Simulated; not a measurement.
# SrGaHB, PBE: a self-consistent calculation at fixed positions

Program: an electronic-structure code (development build), plane waves with its own PAW datasets. The cell is a known structure type with other elements put in, then strained and with its atoms displaced. It was generated, and needn't be a real material.

## Input

Lengths are in Å, energies in eV and positions fractional. Keys for the starting density, mixing and convergence are left out.

```yaml
crystal:
  lattice:
    - [2.002752, 3.416644, -0.046855]
    - [-2.23223, 3.549134, -0.007307]
    - [-0.047239, -0.037351, 4.582537]
  atoms:
    - { symbol: Sr, position: [0.004614, 0.008842, 0.984741] }
    - { symbol: Ga, position: [0.674074, 0.658237, 0.544517] }
    - { symbol: H, position: [0.668212, 0.679548, 0.895304] }
    - { symbol: B, position: [0.332946, 0.344833, 0.458873] }
kpoints:
  mp_grid: { grid: [5, 5, 4], shift: [0.5, 0.0, 0.0] }
magnetization:
  spin_polarized: false
scf:
  occupations: { method: fermi_dirac }
  lower_state_search: "off"
hamiltonian:
  pseudopotentials: { kind: paw }
  xc: pbe
basis:
  ecutwfc: 420
```

## Result

- Free energy: -7498.5032 eV per cell, -1874.6258 eV per atom (its zero depends on the PAW datasets)
- Energy extrapolated to zero smearing: -7498.4619 eV per cell
- Valence electrons: 27
- k-points at the start of the run: 51
- Spin: not polarised

Electrons near each atom are the smooth valence density's integral over a sphere (radii in Å: Sr 1.40, Ga 1.40, H 0.66, B 1.15). The spheres may overlap, only waves up to 11 Å⁻¹ are summed, and the values aren't ionic charges.

| Atom | Electrons |
|---|---|
| Sr 1 | 8.07 |
| Ga 2 | 12.21 |
| H 3 | 0.71 |
| B 4 | 2.36 |

Long-wave Fourier components of the smooth valence density, as its integral over the cell times exp(-iG·r), in electrons:

| h k l | d, Å | Re | Im |
|---|---|---|---|
| 0 0 1 | 4.581 | -5.17 | 3.60 |
| 0 1 0 | 3.720 | -1.12 | 7.33 |
| 1 0 0 | 3.514 | -0.27 | 7.76 |
| 1 1 0 | 3.477 | -0.64 | -8.06 |
| 0 1 1 | 2.901 | 6.81 | -6.84 |
| 0 1 -1 | 2.876 | 12.1 | -4.97 |
| 1 0 -1 | 2.823 | 11.2 | -5.38 |
| 1 1 -1 | 2.793 | 5.76 | 6.38 |
| 1 0 1 | 2.754 | 5.49 | -6.86 |
| 1 1 1 | 2.748 | 11.0 | 4.56 |
| 0 0 2 | 2.291 | 10.3 | -2.53 |
| 1 -1 0 | 2.114 | 10.8 | -0.56 |
| 1 2 0 | 2.090 | 10.6 | -0.10 |
| 2 1 0 | 1.980 | 9.82 | -0.60 |

This state isn't known to be the ground state.
